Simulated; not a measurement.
# Ni2F12Pt2, PBEsol +U: a self-consistent calculation at fixed positions

Program: an electronic-structure code (development build), plane waves with its own PAW datasets. The cell matches entry 1536617 of the Crystallography Open Database, at 0.968 times its volume per atom.

## Input

Lengths are in Å, energies in eV and positions fractional. Keys for the starting density, mixing and convergence are left out.

```yaml
crystal:
  lattice:
    - [2.4380609, 1.40761669, 4.5101654]
    - [-2.4380609, 1.40761669, 4.5101654]
    - [0.0, -5.63046674, 9.02033079]
  atoms:
    - { symbol: Ni, position: [0.5, 0.5, 0.25] }
    - { symbol: Ni, position: [0.5, 0.5, 0.75] }
    - { symbol: F, position: [0.242, 0.627, 0.441] }
    - { symbol: F, position: [0.242, 0.627, 0.941] }
    - { symbol: F, position: [0.882, 0.242, 0.3135] }
    - { symbol: F, position: [0.882, 0.242, 0.8135] }
    - { symbol: F, position: [0.627, 0.882, 0.121] }
    - { symbol: F, position: [0.627, 0.882, 0.621] }
    - { symbol: F, position: [0.758, 0.373, 0.059] }
    - { symbol: F, position: [0.758, 0.373, 0.559] }
    - { symbol: F, position: [0.118, 0.758, 0.1865] }
    - { symbol: F, position: [0.118, 0.758, 0.6865] }
    - { symbol: F, position: [0.373, 0.118, 0.379] }
    - { symbol: F, position: [0.373, 0.118, 0.879] }
    - { symbol: Pt, position: [0.0, 0.0, 0.0] }
    - { symbol: Pt, position: [0.0, 0.0, 0.5] }
kpoints:
  mp_grid: { grid: [5, 5, 3], shift: [0.5, 0.5, 0.5] }
magnetization:
  spin_polarized: true
scf:
  occupations: { method: fermi_dirac }
hamiltonian:
  pseudopotentials: { kind: paw }
  xc: pbesol
  hubbard:
    projectors: all-electron-ortho-atomic
    sites: [{ species: Ni, l: d, u: 6.44, j: 0.83 }]
basis:
  ecutwfc: 420
```

## Result

- Free energy: -45970.8518 eV per cell, -2873.1782 eV per atom (its zero depends on the PAW datasets)
- Energy extrapolated to zero smearing: -45970.8518 eV per cell
- Valence electrons: 156
- k-points at the start of the run: 38
- Spin: collinear
- Total spin moment of the cell: about 4.0 μB

Electrons near each atom are the smooth valence density's integral over a sphere (radii in Å: Ni 1.38, F 0.96, Pt 1.40). The spheres may overlap, only waves up to 11 Å⁻¹ are summed, and the values aren't ionic charges. The spin moments are the program's own, from other spheres that don't overlap.

| Atom | Electrons | Spin moment, μB |
|---|---|---|
| Ni 1 | 18.02 | 1.72 |
| Ni 2 | 18.02 | 1.72 |
| F 3 | 6.78 | 0.03 |
| F 4 | 6.78 | 0.03 |
| F 5 | 6.78 | 0.03 |
| F 6 | 6.78 | 0.03 |
| F 7 | 6.78 | 0.03 |
| F 8 | 6.78 | 0.03 |
| F 9 | 6.78 | 0.03 |
| F 10 | 6.78 | 0.03 |
| F 11 | 6.78 | 0.03 |
| F 12 | 6.78 | 0.03 |
| F 13 | 6.78 | 0.03 |
| F 14 | 6.78 | 0.03 |
| Pt 15 | 18.19 | 0.03 |
| Pt 16 | 18.19 | 0.03 |

Long-wave Fourier components of the smooth valence density, as its integral over the cell times exp(-iG·r), in electrons:

| h k l | d, Å | Re | Im |
|---|---|---|---|
| 1 1 2 | 4.510 | -2.72 | 0.00 |
| 0 0 2 | 4.031 | -1.62 | 0.00 |
| 1 0 0 | 4.031 | -1.62 | 0.00 |
| 0 1 0 | 4.031 | -1.62 | 0.00 |
| 1 1 0 | 3.582 | 61.9 | 0.00 |
| 1 0 2 | 3.582 | 61.9 | 0.00 |
| 0 1 2 | 3.582 | 61.9 | 0.00 |
| 1 1 4 | 2.640 | 35.9 | 0.00 |
| 2 1 2 | 2.640 | 35.9 | 0.00 |
| 1 2 2 | 2.640 | 35.9 | 0.00 |
| 0 1 -2 | 2.438 | 14.2 | 0.00 |
| 1 0 -2 | 2.438 | 14.2 | 0.00 |
| 1 -1 0 | 2.438 | 14.2 | 0.00 |
| 2 2 2 | 2.278 | -8.85 | 0.00 |

This state isn't known to be the ground state.
